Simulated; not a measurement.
# P, r2SCAN0: a self-consistent calculation at fixed positions

Program: an electronic-structure code (development build), plane waves with its own PAW datasets. The cell is a known structure type with other elements put in, then strained and with its atoms displaced. It was generated, and needn't be a real material.

## Input

Lengths are in Å, energies in eV and positions fractional. Keys for the starting density, mixing and convergence are left out.

```yaml
crystal:
  lattice:
    - [-0.055395, 2.041478, 2.053284]
    - [2.042987, -0.003377, 2.001267]
    - [2.103875, 2.050349, -0.064265]
  atoms:
    - { symbol: P, position: [0.076196, 0.962665, 0.979449] }
kpoints:
  mp_grid: { grid: [5, 5, 5], shift: [0, 0, 0] }
magnetization:
  spin_polarized: false
scf:
  occupations: { method: gaussian, width: 0.0218 }
hamiltonian:
  pseudopotentials: { kind: paw }
  xc: r2scan0
basis:
  ecutwfc: 500
```

## Result

The hybrid ran on the mesh above. Its free energy and density were then corrected to a 7×8×7 mesh, by adding the change that an r2SCAN run showed between the two meshes.

- Free energy: -757.4715 eV per cell, -757.4715 eV per atom (its zero depends on the PAW datasets)
- Valence electrons: 5
- k-points at the start of the run: 63
- Spin: not polarised

Electrons near each atom are the smooth valence density's integral over a sphere (radii in Å: P 1.39). The spheres may overlap, only waves up to 11 Å⁻¹ are summed, and the values aren't ionic charges.

| Atom | Electrons |
|---|---|
| P 1 | 4.02 |

Long-wave Fourier components of the smooth valence density, as its integral over the cell times exp(-iG·r), in electrons:

| h k l | d, Å | Re | Im |
|---|---|---|---|
| 0 0 1 | 2.439 | 0.85 | 0.11 |
| 1 0 0 | 2.425 | 0.75 | -0.39 |
| 0 1 0 | 2.347 | 0.71 | 0.17 |
| 1 1 1 | 2.342 | 0.71 | -0.08 |
| 0 1 1 | 2.099 | 0.36 | 0.14 |
| 1 1 0 | 2.057 | 0.32 | -0.08 |
| 1 0 1 | 2.048 | 0.29 | -0.10 |
| 1 0 -1 | 1.512 | -0.12 | 0.08 |
| 1 1 2 | 1.467 | -0.15 | 0.00 |
| 1 -1 0 | 1.464 | -0.12 | 0.10 |
| 0 1 -1 | 1.455 | -0.15 | -0.02 |
| 2 1 1 | 1.447 | -0.13 | 0.09 |
| 1 2 1 | 1.430 | -0.16 | -0.02 |
| 0 1 2 | 1.282 | -0.17 | -0.09 |

This state isn't known to be the ground state.
